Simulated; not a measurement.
# SeSi2Cr2C, r2SCAN0: a self-consistent calculation at fixed positions

Program: an electronic-structure code (development build), plane waves with its own PAW datasets. The cell is a known structure type with other elements put in, then strained and with its atoms displaced. It was generated, and needn't be a real material.

## Input

Lengths are in Å, energies in eV and positions fractional. Keys for the starting density, mixing and convergence are left out.

```yaml
crystal:
  lattice:
    - [3.882758, 0.038366, 0.029141]
    - [0.038366, 4.036989, -0.002764]
    - [0.038383, -0.00364, 5.182622]
  atoms:
    - { symbol: Se, position: [0.951896, 0.020011, 0.976876] }
    - { symbol: Si, position: [0.516572, 0.512435, 0.178986] }
    - { symbol: Si, position: [0.555648, 0.503738, 0.773106] }
    - { symbol: Cr, position: [0.963446, 0.459509, 0.497228] }
    - { symbol: Cr, position: [0.460462, 0.004782, 0.485355] }
    - { symbol: C, position: [0.021413, 0.006149, 0.508177] }
kpoints:
  mp_grid: { grid: [3, 3, 3], shift: [0, 0, 0] }
magnetization:
  spin_polarized: false
scf:
  occupations: { method: fermi_dirac }
hamiltonian:
  pseudopotentials: { kind: paw }
  xc: r2scan0
total_charge: 1
basis:
  ecutwfc: 500
```

## Result

The hybrid ran on the mesh above. Its free energy and density were then corrected to a 5×5×4 mesh, by adding the change that an r2SCAN run showed between the two meshes.

- Free energy: -13773.1167 eV per cell, -2295.5195 eV per atom (its zero depends on the PAW datasets)
- Valence electrons: 55
- k-points at the start of the run: 14
- Spin: not polarised

Electrons near each atom are the smooth valence density's integral over a sphere (radii in Å: Se 1.40, Si 1.40, Cr 1.40, C 1.06). The spheres may overlap, only waves up to 11 Å⁻¹ are summed, and the values aren't ionic charges.

| Atom | Electrons |
|---|---|
| Se 1 | 14.69 |
| Si 2 | 3.45 |
| Si 3 | 3.77 |
| Cr 4 | 14.01 |
| Cr 5 | 14.04 |
| C 6 | 4.05 |

Long-wave Fourier components of the smooth valence density, as its integral over the cell times exp(-iG·r), in electrons:

| h k l | d, Å | Re | Im |
|---|---|---|---|
| 0 0 1 | 5.182 | -12.2 | 1.07 |
| 0 1 0 | 4.036 | 11.8 | -4.64 |
| 1 0 0 | 3.882 | 11.2 | 3.96 |
| 0 1 -1 | 3.187 | 7.40 | 0.70 |
| 0 1 1 | 3.182 | 7.77 | 2.39 |
| 1 0 1 | 3.129 | 6.41 | 6.16 |
| 1 0 -1 | 3.085 | 8.24 | 1.53 |
| 1 1 0 | 2.825 | -2.60 | -5.32 |
| 1 -1 0 | 2.771 | -4.25 | 1.42 |
| 0 0 2 | 2.591 | 27.3 | 4.17 |
| 1 1 1 | 2.491 | 22.3 | 9.85 |
| 1 1 -1 | 2.471 | 22.8 | 5.18 |
| 1 -1 1 | 2.456 | 21.9 | 8.24 |
| 1 -1 -1 | 2.432 | 22.9 | 3.84 |

This state isn't known to be the ground state.
